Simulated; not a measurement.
# I2TbRb, PBE: a self-consistent calculation at fixed positions

Program: an electronic-structure code (development build), plane waves with its own PAW datasets. The cell is disordered. It was generated, and needn't be a real material.

## Input

Lengths are in Å, energies in eV and positions fractional. Keys for the starting density, mixing and convergence are left out.

```yaml
crystal:
  lattice:
    - [5.732235, -0.91282, -0.028305]
    - [-0.027123, 4.918197, 0.51728]
    - [0.817292, -0.904441, 5.910716]
  atoms:
    - { symbol: I, position: [0.758782, 0.731048, 0.392906] }
    - { symbol: I, position: [0.313135, 0.97605, 0.572211] }
    - { symbol: Tb, position: [0.329824, 0.686218, 0.063653] }
    - { symbol: Rb, position: [0.816255, 0.266682, 0.805623] }
kpoints:
  mp_grid: { grid: [3, 4, 3], shift: [0.5, 0.5, 0.0] }
magnetization:
  spin_polarized: false
scf:
  occupations: { method: fermi_dirac }
  lower_state_search: "off"
hamiltonian:
  pseudopotentials: { kind: paw }
  xc: pbe
basis:
  ecutwfc: 420
```

## Result

- Free energy: -28234.2452 eV per cell, -7058.5613 eV per atom (its zero depends on the PAW datasets)
- Energy extrapolated to zero smearing: -28233.7752 eV per cell
- Valence electrons: 62
- k-points at the start of the run: 18
- Spin: not polarised

Electrons near each atom are the smooth valence density's integral over a sphere (radii in Å: I 1.40, Tb 1.40, Rb 1.40). The spheres may overlap, only waves up to 11 Å⁻¹ are summed, and the values aren't ionic charges.

| Atom | Electrons |
|---|---|
| I 1 | 15.14 |
| I 2 | 15.16 |
| Tb 3 | 16.82 |
| Rb 4 | 7.48 |

Long-wave Fourier components of the smooth valence density, as its integral over the cell times exp(-iG·r), in electrons:

| h k l | d, Å | Re | Im |
|---|---|---|---|
| 0 0 1 | 5.963 | -7.41 | -2.46 |
| 1 0 0 | 5.665 | -9.69 | -6.64 |
| 0 1 0 | 4.878 | 5.42 | 23.3 |
| 1 0 1 | 4.446 | 1.73 | -7.03 |
| 1 -1 0 | 4.022 | -8.13 | -0.30 |
| 1 0 -1 | 3.835 | -4.94 | -10.9 |
| 0 1 -1 | 3.819 | -31.3 | -9.09 |
| 0 1 1 | 3.734 | 1.89 | 6.38 |
| 1 -1 1 | 3.544 | -6.96 | 9.32 |
| 1 1 0 | 3.439 | 2.99 | -15.4 |
| 1 -1 -1 | 3.159 | -16.8 | 28.7 |
| 1 1 1 | 3.078 | 28.1 | 11.9 |
| 0 0 2 | 2.981 | 13.4 | -3.95 |
| 1 1 -1 | 2.889 | 16.2 | 3.41 |

This state isn't known to be the ground state.
